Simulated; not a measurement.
# PrC2, PBE: a self-consistent calculation at fixed positions

Program: an electronic-structure code (development build), plane waves with its own PAW datasets. The cell is a known structure type with other elements put in, then strained and with its atoms displaced. It was generated, and needn't be a real material.

## Input

Lengths are in Å, energies in eV and positions fractional. Keys for the starting density, mixing and convergence are left out.

```yaml
crystal:
  lattice:
    - [3.799349, 0.001591, 0.010762]
    - [-1.898296, 3.258206, 0.008969]
    - [0.010542, 0.016233, 3.706743]
  atoms:
    - { symbol: Pr, position: [0.000699, 0.04304, 0.986406], spin: 2.0 }
    - { symbol: C, position: [0.300025, 0.674294, 0.500001] }
    - { symbol: C, position: [0.703399, 0.366715, 0.456365] }
kpoints:
  mp_grid: { grid: [6, 6, 5], shift: [0.0, 0.0, 0.5] }
magnetization:
  spin_polarized: true
scf:
  occupations: { method: fermi_dirac }
hamiltonian:
  pseudopotentials: { kind: paw }
  xc: pbe
basis:
  ecutwfc: 420
```

## Result

- Free energy: -7433.1759 eV per cell, -2477.7253 eV per atom (its zero depends on the PAW datasets)
- Energy extrapolated to zero smearing: -7433.0647 eV per cell
- Valence electrons: 21
- k-points at the start of the run: 92
- Spin: collinear
- Total spin moment of the cell: about 1.9 μB

Electrons near each atom are the smooth valence density's integral over a sphere (radii in Å: Pr 1.40, C 1.06). The spheres may overlap, only waves up to 11 Å⁻¹ are summed, and the values aren't ionic charges. The spin moments are the program's own, from other spheres that don't overlap.

| Atom | Electrons | Spin moment, μB |
|---|---|---|
| Pr 1 | 10.38 | 1.80 |
| C 2 | 3.35 | -0.01 |
| C 3 | 3.35 | -0.01 |

Long-wave Fourier components of the smooth valence density, as its integral over the cell times exp(-iG·r), in electrons:

| h k l | d, Å | Re | Im |
|---|---|---|---|
| 0 0 1 | 3.707 | 1.80 | -0.13 |
| 1 0 0 | 3.284 | 4.74 | -0.01 |
| 1 -1 0 | 3.281 | 2.96 | 1.30 |
| 0 1 0 | 3.259 | 3.15 | -1.31 |
| 1 0 1 | 2.469 | 5.53 | 0.52 |
| 0 1 1 | 2.458 | 5.43 | -0.72 |
| 1 -1 1 | 2.457 | 5.36 | 1.79 |
| 1 -1 -1 | 2.456 | 6.38 | 0.66 |
| 1 0 -1 | 2.446 | 4.48 | -0.44 |
| 0 1 -1 | 2.437 | 5.89 | -1.96 |
| 2 -1 0 | 1.900 | 3.85 | 0.72 |
| 1 1 0 | 1.887 | 3.80 | -0.80 |
| 1 -2 0 | 1.885 | 3.54 | 1.46 |
| 0 0 2 | 1.853 | 3.16 | 0.70 |

This state isn't known to be the ground state. An open f shell has many self-consistent states, and a run often ends in a higher one.
